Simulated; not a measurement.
# Pt2Ca2Sb2, a composed functional: a self-consistent calculation at fixed positions

Program: an electronic-structure code (development build), plane waves with its own PAW datasets. The cell is a known structure type with other elements put in, then strained and with its atoms displaced. It was generated, and needn't be a real material.

## Input

Lengths are in Å, energies in eV and positions fractional. Keys for the starting density, mixing and convergence are left out.

```yaml
crystal:
  lattice:
    - [2.261471, 3.915285, 0.000536]
    - [-2.256972, 3.912687, 0.001556]
    - [-0.001724, 0.002042, 7.646504]
  atoms:
    - { symbol: Pt, position: [0.341834, 0.3484, 0.239342] }
    - { symbol: Pt, position: [0.674654, 0.635124, 0.745645] }
    - { symbol: Ca, position: [0.977105, 0.966463, 0.004777] }
    - { symbol: Ca, position: [0.003103, 0.000333, 0.504806] }
    - { symbol: Sb, position: [0.317241, 0.340073, 0.75425] }
    - { symbol: Sb, position: [0.678649, 0.622883, 0.253918] }
kpoints:
  mp_grid: { grid: [5, 5, 3], shift: [0.0, 0.5, 0.0] }
magnetization:
  spin_polarized: false
scf:
  occupations: { method: fermi_dirac, width: 0.1417 }
  lower_state_search: "off"
hamiltonian:
  pseudopotentials: { kind: paw }
  xc:
    exchange: { pbe: { weight: 1.0, kappa: 1.192, mu: 0.1461 } }
    correlation: lda
basis:
  ecutwfc: 420
```

## Result

- Free energy: -41605.9111 eV per cell, -6934.3185 eV per atom (its zero depends on the PAW datasets)
- Energy extrapolated to zero smearing: -41605.8000 eV per cell
- Valence electrons: 86
- k-points at the start of the run: 38
- Spin: not polarised

Electrons near each atom are the smooth valence density's integral over a sphere (radii in Å: Pt 1.40, Ca 1.40, Sb 1.40). The spheres may overlap, only waves up to 11 Å⁻¹ are summed, and the values aren't ionic charges.

| Atom | Electrons |
|---|---|
| Pt 1 | 17.19 |
| Pt 2 | 17.15 |
| Ca 3 | 8.52 |
| Ca 4 | 8.49 |
| Sb 5 | 13.39 |
| Sb 6 | 13.43 |

Long-wave Fourier components of the smooth valence density, as its integral over the cell times exp(-iG·r), in electrons:

| h k l | d, Å | Re | Im |
|---|---|---|---|
| 0 0 1 | 7.646 | 0.69 | 0.03 |
| 1 0 0 | 3.915 | -8.90 | 1.44 |
| 1 1 0 | 3.914 | -5.93 | 1.04 |
| 0 1 0 | 3.911 | -16.6 | -1.01 |
| 0 0 2 | 3.823 | -33.8 | -2.21 |
| 1 0 -1 | 3.485 | 2.87 | -1.78 |
| 1 1 1 | 3.485 | 4.66 | 1.57 |
| 1 0 1 | 3.485 | -3.58 | 0.91 |
| 1 1 -1 | 3.483 | -5.92 | 6.22 |
| 0 1 1 | 3.483 | -4.25 | 0.81 |
| 0 1 -1 | 3.481 | 3.53 | -0.78 |
| 1 1 2 | 2.736 | 25.2 | 2.36 |
| 1 0 -2 | 2.736 | 27.6 | 0.15 |
| 1 0 2 | 2.735 | 26.5 | 0.12 |

This state isn't known to be the ground state.
